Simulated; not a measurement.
# NiSb2, a composed functional: a self-consistent calculation at fixed positions

Program: an electronic-structure code (development build), plane waves with its own PAW datasets. The cell is a known structure type with other elements put in, then strained and with its atoms displaced. It was generated, and needn't be a real material.

## Input

Lengths are in Å, energies in eV and positions fractional. Keys for the starting density, mixing and convergence are left out.

```yaml
crystal:
  lattice:
    - [4.297558, 0.078969, 0.085684]
    - [-2.08039, 3.529234, -0.076512]
    - [0.083939, -0.038087, 4.19303]
  atoms:
    - { symbol: Ni, position: [0.991925, 0.995133, 0.96051] }
    - { symbol: Sb, position: [0.340959, 0.73954, 0.506345] }
    - { symbol: Sb, position: [0.704874, 0.327787, 0.491857] }
kpoints:
  mp_grid: { grid: [5, 5, 4], shift: [0.5, 0.5, 0.0] }
magnetization:
  spin_polarized: false
scf:
  occupations: { method: fermi_dirac }
  lower_state_search: "off"
hamiltonian:
  pseudopotentials: { kind: paw }
  xc: { exchange: { slater: 0.63, rpw86: 0.37 }, correlation: lda }
basis:
  ecutwfc: 420
```

## Result

- Free energy: -18673.3394 eV per cell, -6224.4465 eV per atom (its zero depends on the PAW datasets)
- Energy extrapolated to zero smearing: -18673.3011 eV per cell
- Valence electrons: 48
- k-points at the start of the run: 51
- Spin: not polarised

Electrons near each atom are the smooth valence density's integral over a sphere (radii in Å: Ni 1.38, Sb 1.40). The spheres may overlap, only waves up to 11 Å⁻¹ are summed, and the values aren't ionic charges.

| Atom | Electrons |
|---|---|
| Ni 1 | 17.25 |
| Sb 2 | 13.80 |
| Sb 3 | 13.81 |

Long-wave Fourier components of the smooth valence density, as its integral over the cell times exp(-iG·r), in electrons:

| h k l | d, Å | Re | Im |
|---|---|---|---|
| 0 0 1 | 4.190 | -7.14 | 3.69 |
| 1 0 0 | 3.741 | 6.36 | 2.00 |
| 1 -1 0 | 3.618 | -0.72 | -0.76 |
| 0 1 0 | 3.566 | 9.26 | 1.62 |
| 1 0 1 | 2.826 | 20.3 | 2.87 |
| 1 -1 1 | 2.800 | 24.9 | 4.40 |
| 1 0 -1 | 2.757 | 18.9 | -3.51 |
| 0 1 -1 | 2.743 | 17.8 | -3.96 |
| 0 1 1 | 2.690 | 16.0 | 2.83 |
| 1 -1 -1 | 2.680 | 25.2 | -2.15 |
| 2 -1 0 | 2.146 | 22.6 | -0.09 |
| 1 1 0 | 2.114 | 22.5 | -3.38 |
| 0 0 2 | 2.095 | 22.0 | 5.37 |
| 1 -2 0 | 2.047 | 20.3 | 2.62 |

This state isn't known to be the ground state.
